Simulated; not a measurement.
# Te2SbAg, a composed functional: a self-consistent calculation at fixed positions

Program: an electronic-structure code (development build), plane waves with its own PAW datasets. The cell is a slab in vacuum. It was generated, and needn't be a real material.

## Input

Lengths are in Å, energies in eV and positions fractional. Keys for the starting density, mixing and convergence are left out.

```yaml
crystal:
  lattice:
    - [4.501557, 0.0, 0.0]
    - [-0.46122, 7.681039, 0.0]
    - [0.0, 0.0, 18.92362211]
  atoms:
    - { symbol: Te, position: [0.965652, 0.921701, 0.4585265] }
    - { symbol: Te, position: [0.480186, 0.41196, 0.44917405] }
    - { symbol: Sb, position: [0.001259, 0.250348, 0.55082595] }
    - { symbol: Ag, position: [0.488415, 0.756221, 0.54906563] }
kpoints:
  mp_grid: { grid: [4, 3, 1], shift: [0.5, 0.0, 0.0] }
magnetization:
  spin_polarized: false
scf:
  occupations: { method: fermi_dirac }
  lower_state_search: "off"
hamiltonian:
  pseudopotentials: { kind: paw }
  xc:
    exchange: { pbe: { weight: 1.0, kappa: 0.538, mu: 0.2796 } }
    correlation: lyp
efield:
  axis: 3
  dipole_correction: true
  amplitude: 0.17
basis:
  ecutwfc: 420
```

## Result

- Free energy: -28171.6152 eV per cell, -7042.9038 eV per atom (its zero depends on the PAW datasets)
- Energy extrapolated to zero smearing: -28171.5928 eV per cell
- Valence electrons: 66
- k-points at the start of the run: 6
- Spin: not polarised

Electrons near each atom are the smooth valence density's integral over a sphere (radii in Å: Te 1.40, Sb 1.40, Ag 1.40). The spheres may overlap, only waves up to 11 Å⁻¹ are summed, and the values aren't ionic charges.

| Atom | Electrons |
|---|---|
| Te 1 | 13.94 |
| Te 2 | 13.91 |
| Sb 3 | 12.80 |
| Ag 4 | 17.81 |

Long-wave Fourier components of the smooth valence density, as its integral over the cell times exp(-iG·r), in electrons:

| h k l | d, Å | Re | Im |
|---|---|---|---|
| 0 0 1 | 18.924 | -62.1 | 1.23 |
| 0 0 2 | 9.462 | 51.1 | -2.30 |
| 0 1 0 | 7.681 | 1.21 | 3.44 |
| 0 1 1 | 7.117 | -3.11 | -2.76 |
| 0 1 -1 | 7.117 | 0.45 | -4.21 |
| 0 0 3 | 6.308 | -35.7 | 3.05 |
| 0 1 2 | 5.963 | 5.00 | 2.29 |
| 0 1 -2 | 5.963 | -1.67 | 4.75 |
| 0 1 3 | 4.875 | -6.52 | -2.01 |
| 0 1 -3 | 4.875 | 2.36 | -4.76 |
| 0 0 4 | 4.731 | 18.8 | -3.34 |
| 1 0 0 | 4.494 | -4.42 | -0.12 |
| 1 0 1 | 4.372 | 4.58 | -0.29 |
| 1 0 -1 | 4.372 | 3.51 | 0.44 |

This state isn't known to be the ground state.
